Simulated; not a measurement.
# Gd6Sb2O2, PBE: a self-consistent calculation at fixed positions

Program: an electronic-structure code (development build), plane waves with its own PAW datasets. The cell is a known structure type with other elements put in, at an estimated volume. It was generated, and needn't be a real material.

## Input

Lengths are in Å, energies in eV and positions fractional. Keys for the starting density, mixing and convergence are left out.

```yaml
crystal:
  lattice:
    - [0.0, 7.14260954, 0.0]
    - [7.14260954, 0.0, 0.0]
    - [3.57130527, 3.57130527, -5.05067606]
  atoms:
    - { symbol: Gd, position: [0.25, 0.2318, 0.5], spin: 2.39 }
    - { symbol: Gd, position: [0.75, 0.7682, 0.5], spin: -0.22 }
    - { symbol: Gd, position: [0.26433, 0.26433, 0.97134], spin: 0.22 }
    - { symbol: Gd, position: [0.23567, 0.73567, 0.02866], spin: -0.22 }
    - { symbol: Gd, position: [0.73567, 0.73567, 0.02866], spin: 0.22 }
    - { symbol: Gd, position: [0.76433, 0.26433, 0.97134], spin: -0.22 }
    - { symbol: Sb, position: [0.25, 0.7613, 0.5] }
    - { symbol: Sb, position: [0.75, 0.2387, 0.5] }
    - { symbol: O, position: [0.0, 0.0, 0.0] }
    - { symbol: O, position: [0.5, 0.5, 0.0] }
kpoints:
  mp_grid: { grid: [3, 3, 4], shift: [0.5, 0.5, 0.5] }
magnetization:
  spin_polarized: true
scf:
  occupations: { method: fermi_dirac }
  lower_state_search: "off"
hamiltonian:
  pseudopotentials: { kind: paw }
  xc: pbe
basis:
  ecutwfc: 420
```

## Result

- Free energy: -70106.5955 eV per cell, -7010.6595 eV per atom (its zero depends on the PAW datasets)
- Valence electrons: 150
- Spin: collinear
- Total spin moment of the cell: about 14.7 μB

Electrons near each atom are the smooth valence density's integral over a sphere (radii in Å: Gd 1.40, Sb 1.40, O 0.95). The spheres may overlap, only waves up to 11 Å⁻¹ are summed, and the values aren't ionic charges. The spin moments are the program's own, from other spheres that don't overlap.

| Atom | Electrons | Spin moment, μB |
|---|---|---|
| Gd 1 | 15.75 | 6.88 |
| Gd 2 | 15.76 | -6.83 |
| Gd 3 | 15.75 | 6.82 |
| Gd 4 | 15.75 | -6.84 |
| Gd 5 | 15.75 | 6.82 |
| Gd 6 | 15.75 | 6.87 |
| Sb 7 | 13.05 | -0.02 |
| Sb 8 | 13.05 | -0.02 |
| O 9 | 5.61 | 0.00 |
| O 10 | 5.61 | 0.00 |

Long-wave Fourier components of the smooth valence density, as its integral over the cell times exp(-iG·r), in electrons:

| h k l | d, Å | Re | Im |
|---|---|---|---|
| 0 1 0 | 5.832 | -0.18 | 0.01 |
| 0 1 1 | 5.832 | 0.18 | 0.00 |
| 0 0 1 | 5.051 | 14.2 | 0.00 |
| 1 -1 0 | 5.051 | 15.0 | 0.00 |
| 1 1 1 | 5.051 | 15.0 | 0.00 |
| 1 1 2 | 3.571 | 6.37 | 0.00 |
| 1 -1 -1 | 3.571 | 6.37 | 0.00 |
| 1 1 0 | 3.571 | 6.37 | 0.00 |
| 1 -1 1 | 3.571 | 6.36 | 0.00 |
| 0 2 1 | 3.571 | 5.42 | 0.00 |
| 2 0 1 | 3.571 | 6.27 | 0.00 |
| 0 1 2 | 3.046 | 15.0 | -0.01 |
| 0 1 -1 | 3.046 | -15.0 | 0.01 |
| 2 -1 0 | 3.046 | -7.50 | 0.00 |

A later search on this cell and these settings reached a state 4.9 meV per atom lower, so the state above isn't the ground state.
